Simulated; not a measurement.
# La3Sn7Co2, r2SCAN: a self-consistent calculation at fixed positions

Program: an electronic-structure code (development build), plane waves with its own PAW datasets. The cell is strained, with displaced atoms. It was generated, and needn't be a real material.

## Input

Lengths are in Å, energies in eV and positions fractional. Keys for the starting density, mixing and convergence are left out.

```yaml
crystal:
  lattice:
    - [4.646994, 0.003007, 0.014679]
    - [2.314458, -13.929723, -0.065304]
    - [-0.014711, -0.024215, -4.682456]
  atoms:
    - { symbol: La, position: [0.183963, 0.630363, 0.998119] }
    - { symbol: La, position: [0.818111, 0.373012, 0.996505] }
    - { symbol: Sn, position: [0.103788, 0.819502, 0.5125] }
    - { symbol: Sn, position: [0.904855, 0.181903, 0.494314] }
    - { symbol: La, position: [0.506421, 0.995849, 0.498398] }
    - { symbol: Sn, position: [0.003743, 0.999085, 0.998773] }
    - { symbol: Sn, position: [0.290285, 0.434914, 0.498096] }
    - { symbol: Sn, position: [0.716635, 0.562875, 0.506727] }
    - { symbol: Sn, position: [0.412431, 0.180255, 0.012628] }
    - { symbol: Sn, position: [0.580459, 0.820777, 0.993342] }
    - { symbol: Co, position: [0.371947, 0.254677, 0.492476] }
    - { symbol: Co, position: [0.631785, 0.741998, 0.496018] }
kpoints:
  mp_grid: { grid: [4, 2, 4], shift: [0.0, 0.0, 0.0] }
magnetization:
  spin_polarized: false
scf:
  occupations: { method: cold, width: 0.0187 }
  lower_state_search: "off"
hamiltonian:
  pseudopotentials: { kind: paw }
  xc: r2scan
basis:
  ecutwfc: 500
```

## Result

- Free energy: -71334.1653 eV per cell, -5944.5138 eV per atom (its zero depends on the PAW datasets)
- Energy extrapolated to zero smearing: -71334.1649 eV per cell
- Valence electrons: 165
- k-points at the start of the run: 20
- Spin: not polarised

Electrons near each atom are the smooth valence density's integral over a sphere (radii in Å: La 1.40, Sn 1.40, Co 1.39). The spheres may overlap, only waves up to 11 Å⁻¹ are summed, and the values aren't ionic charges.

| Atom | Electrons |
|---|---|
| La 1 | 8.12 |
| La 2 | 8.13 |
| Sn 3 | 12.33 |
| Sn 4 | 12.32 |
| La 5 | 8.24 |
| Sn 6 | 12.25 |
| Sn 7 | 12.39 |
| Sn 8 | 12.40 |
| Sn 9 | 12.31 |
| Sn 10 | 12.32 |
| Co 11 | 16.82 |
| Co 12 | 16.78 |

Long-wave Fourier components of the smooth valence density, as its integral over the cell times exp(-iG·r), in electrons:

| h k l | d, Å | Re | Im |
|---|---|---|---|
| 0 1 0 | 13.931 | 6.28 | 0.23 |
| 0 2 0 | 6.965 | -26.1 | 0.44 |
| 0 0 1 | 4.682 | -34.1 | -0.45 |
| 0 3 0 | 4.644 | -18.0 | 0.83 |
| 1 0 0 | 4.585 | -17.0 | -0.55 |
| 1 1 0 | 4.583 | -14.5 | -1.03 |
| 0 1 1 | 4.452 | 13.1 | -0.19 |
| 0 1 -1 | 4.424 | 18.6 | 0.55 |
| 1 -1 0 | 4.158 | 24.6 | -0.64 |
| 1 2 0 | 4.154 | 27.0 | 0.35 |
| 0 2 1 | 3.905 | 17.1 | 1.45 |
| 0 2 -1 | 3.867 | 19.9 | -1.01 |
| 1 -2 0 | 3.571 | 13.7 | 1.14 |
| 1 3 0 | 3.567 | 16.0 | 0.68 |

This state isn't known to be the ground state.
